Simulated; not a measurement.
# Se4Ga2Cd, r2SCAN: a self-consistent calculation at fixed positions

Program: an electronic-structure code (development build), plane waves with its own PAW datasets. The cell is a slab in vacuum. It was generated, and needn't be a real material.

## Input

Lengths are in Å, energies in eV and positions fractional. Keys for the starting density, mixing and convergence are left out.

```yaml
crystal:
  lattice:
    - [6.743115, 0.0, 0.0]
    - [2.33477, 5.131095, 0.0]
    - [0.0, 0.0, 20.05378749]
  atoms:
    - { symbol: Se, position: [0.777716, 0.336101, 0.38017475] }
    - { symbol: Se, position: [0.614684, 0.387047, 0.55804521] }
    - { symbol: Se, position: [0.934265, 0.751006, 0.49186571] }
    - { symbol: Se, position: [0.385152, 0.077055, 0.41366588] }
    - { symbol: Ga, position: [0.881696, 0.554033, 0.61982526] }
    - { symbol: Ga, position: [0.012331, 0.466895, 0.42056164] }
    - { symbol: Cd, position: [0.32455, 0.816134, 0.53861639] }
kpoints:
  mp_grid: { grid: [3, 4, 1], shift: [0.5, 0.0, 0.0] }
magnetization:
  spin_polarized: false
scf:
  occupations: { method: fermi_dirac }
hamiltonian:
  pseudopotentials: { kind: paw }
  xc: r2scan
basis:
  ecutwfc: 500
```

## Result

- Free energy: -37758.9158 eV per cell, -5394.1308 eV per atom (its zero depends on the PAW datasets)
- Energy extrapolated to zero smearing: -37758.7929 eV per cell
- Valence electrons: 110
- k-points at the start of the run: 7
- Spin: not polarised

Electrons near each atom are the smooth valence density's integral over a sphere (radii in Å: Se 1.40, Ga 1.40, Cd 1.40). The spheres may overlap, only waves up to 11 Å⁻¹ are summed, and the values aren't ionic charges.

| Atom | Electrons |
|---|---|
| Se 1 | 14.91 |
| Se 2 | 14.94 |
| Se 3 | 15.22 |
| Se 4 | 14.72 |
| Ga 5 | 11.56 |
| Ga 6 | 12.56 |
| Cd 7 | 18.59 |

Long-wave Fourier components of the smooth valence density, as its integral over the cell times exp(-iG·r), in electrons:

| h k l | d, Å | Re | Im |
|---|---|---|---|
| 0 0 1 | 20.054 | -95.6 | -6.88 |
| 0 0 2 | 10.027 | 59.4 | 9.45 |
| 0 0 3 | 6.685 | -18.1 | -5.74 |
| 1 0 0 | 6.138 | 5.96 | 11.2 |
| 1 0 1 | 5.869 | -4.34 | -8.71 |
| 1 0 -1 | 5.869 | -3.77 | -4.14 |
| 1 0 2 | 5.235 | 1.05 | 1.78 |
| 1 0 -2 | 5.235 | -1.32 | -10.8 |
| 0 1 0 | 5.131 | -20.0 | 3.50 |
| 1 1 0 | 5.115 | -4.95 | -18.7 |
| 0 0 4 | 5.013 | -12.1 | -3.05 |
| 0 1 1 | 4.971 | 0.25 | -12.6 |
| 0 1 -1 | 4.971 | 29.7 | -1.35 |
| 1 1 1 | 4.956 | 1.07 | 19.7 |

This state isn't known to be the ground state.
